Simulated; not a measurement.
# Mo4Li4S8, PBE: a self-consistent calculation at fixed positions

Program: an electronic-structure code (development build), plane waves with its own PAW datasets. The cell is strained, with displaced atoms. It was generated, and needn't be a real material.

## Input

Lengths are in Å, energies in eV and positions fractional. Keys for the starting density, mixing and convergence are left out.

```yaml
crystal:
  lattice:
    - [3.789449, 5.534354, 0.194982]
    - [-3.230564, 5.541387, 0.20429]
    - [0.093685, 0.461493, 6.235193]
  atoms:
    - { symbol: Mo, position: [0.514913, 0.214786, 0.487461] }
    - { symbol: Mo, position: [0.489528, 0.746308, 0.500376] }
    - { symbol: Li, position: [0.018496, 0.741607, 0.991286] }
    - { symbol: Li, position: [0.971504, 0.326976, 0.000182] }
    - { symbol: Mo, position: [0.916977, 0.821415, 0.475342] }
    - { symbol: Mo, position: [0.044819, 0.173721, 0.472024] }
    - { symbol: S, position: [0.118933, 0.436119, 0.743265] }
    - { symbol: S, position: [0.880685, 0.539791, 0.28122] }
    - { symbol: S, position: [0.671757, 0.904951, 0.774916] }
    - { symbol: S, position: [0.299718, 0.124524, 0.230418] }
    - { symbol: S, position: [0.135487, 0.888359, 0.761238] }
    - { symbol: S, position: [0.798072, 0.163669, 0.22318] }
    - { symbol: S, position: [0.730056, 0.336293, 0.751877] }
    - { symbol: S, position: [0.296652, 0.595001, 0.318143] }
    - { symbol: Li, position: [0.514573, 0.184273, 0.030503] }
    - { symbol: Li, position: [0.460711, 0.776456, 0.021613] }
kpoints:
  mp_grid: { grid: [3, 3, 3], shift: [0.5, 0.0, 0.5] }
magnetization:
  spin_polarized: false
scf:
  occupations: { method: fermi_dirac }
  lower_state_search: "off"
hamiltonian:
  pseudopotentials: { kind: paw }
  xc: pbe
basis:
  ecutwfc: 420
```

## Result

- Free energy: -27867.8898 eV per cell, -1741.7431 eV per atom (its zero depends on the PAW datasets)
- Energy extrapolated to zero smearing: -27867.8245 eV per cell
- Valence electrons: 116
- k-points at the start of the run: 14
- Spin: not polarised

Electrons near each atom are the smooth valence density's integral over a sphere (radii in Å: Mo 1.40, Li 1.40, S 1.32). The spheres may overlap, only waves up to 11 Å⁻¹ are summed, and the values aren't ionic charges.

| Atom | Electrons |
|---|---|
| Mo 1 | 12.70 |
| Mo 2 | 12.48 |
| Li 3 | 3.46 |
| Li 4 | 3.81 |
| Mo 5 | 12.88 |
| Mo 6 | 13.15 |
| S 7 | 5.36 |
| S 8 | 5.60 |
| S 9 | 5.56 |
| S 10 | 5.84 |
| S 11 | 5.54 |
| S 12 | 5.67 |
| S 13 | 5.38 |
| S 14 | 5.59 |
| Li 15 | 3.56 |
| Li 16 | 2.86 |

Long-wave Fourier components of the smooth valence density, as the integral over the cell of the density times exp(-iG·r), in electrons:

| h k l | d, Å | Re | Im |
|---|---|---|---|
| 0 0 1 | 6.215 | -37.9 | -4.87 |
| 1 0 0 | 6.048 | 4.12 | 3.56 |
| 0 1 0 | 5.790 | 10.8 | -2.96 |
| 1 1 0 | 5.508 | 0.05 | 0.97 |
| 1 0 1 | 4.488 | -0.51 | -0.96 |
| 1 1 1 | 4.367 | -3.27 | -0.07 |
| 0 1 1 | 4.348 | -11.5 | -1.07 |
| 1 0 -1 | 4.195 | 3.93 | -1.01 |
| 0 1 -1 | 4.133 | -3.20 | -2.04 |
| 1 1 -1 | 3.914 | -1.55 | -1.26 |
| 1 -1 0 | 3.506 | -0.15 | 2.38 |
| 2 1 0 | 3.319 | -5.52 | -1.34 |
| 1 2 0 | 3.191 | 1.19 | 3.18 |
| 0 0 2 | 3.107 | 17.4 | 8.19 |

This state isn't known to be the ground state.
